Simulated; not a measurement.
# CuS2, r2SCAN: a self-consistent calculation at fixed positions

Program: an electronic-structure code (development build), plane waves with its own PAW datasets. The system is an isolated atom, molecule or cluster in a periodic box.

## Input

Lengths are in Å, energies in eV and positions fractional. Keys for the starting density, mixing and convergence are left out.

```yaml
crystal:
  lattice:
    - [10.85883, 0.0, 0.0]
    - [0.0, 10.501008, 0.0]
    - [0.0, 0.0, 11.993852]
  atoms:
    - { symbol: Cu, position: [0.578743648, 0.44270116, 0.515399679], spin: 1 }
    - { symbol: S, position: [0.421256352, 0.435610675, 0.618608697] }
    - { symbol: S, position: [0.535485601, 0.564389325, 0.381391303] }
kpoints:
  mp_grid: { grid: [1, 1, 1], shift: [0.0, 0.0, 0.0] }
magnetization:
  spin_polarized: true
scf:
  occupations: { method: fermi_dirac }
hamiltonian:
  pseudopotentials: { kind: paw }
  xc: r2scan
total_charge: 1
basis:
  ecutwfc: 500
```

## Result

- Free energy: -8431.9799 eV per cell, -2810.6600 eV per atom (its zero depends on the PAW datasets)
- Energy extrapolated to zero smearing: -8431.9781 eV per cell
- Valence electrons: 30
- k-points at the start of the run: 1
- Spin: collinear
- Total spin moment of the cell: about 0.0 μB

Electrons near each atom are the smooth valence density's integral over a sphere (radii in Å: Cu 1.40, S 1.32). The spheres may overlap, only waves up to 11 Å⁻¹ are summed, and the values aren't ionic charges. The spin moments are the program's own, from other spheres that don't overlap.

| Atom | Electrons | Spin moment, μB |
|---|---|---|
| Cu 1 | 18.54 | 0.00 |
| S 2 | 4.87 | -0.79 |
| S 3 | 4.88 | 0.78 |

Long-wave Fourier components of the smooth valence density, as its integral over the cell times exp(-iG·r), in electrons:

| h k l | d, Å | Re | Im |
|---|---|---|---|
| 0 0 1 | 11.994 | -26.2 | 1.74 |
| 1 0 0 | 10.859 | -26.0 | 7.19 |
| 0 1 0 | 10.501 | -26.8 | -6.34 |
| 1 0 1 | 8.050 | 24.2 | -8.61 |
| 1 0 -1 | 8.050 | 21.1 | -6.21 |
| 0 1 1 | 7.901 | 26.8 | 4.60 |
| 0 1 -1 | 7.901 | 20.2 | 7.79 |
| 1 1 0 | 7.549 | 24.8 | -1.36 |
| 1 -1 0 | 7.549 | 21.7 | -12.0 |
| 1 1 1 | 6.389 | -26.5 | 2.67 |
| 1 1 -1 | 6.389 | -18.1 | 0.54 |
| 1 -1 1 | 6.389 | -16.9 | 13.3 |
| 1 -1 -1 | 6.389 | -20.0 | 11.0 |
| 0 0 2 | 5.997 | 17.8 | -3.30 |

This state isn't known to be the ground state.
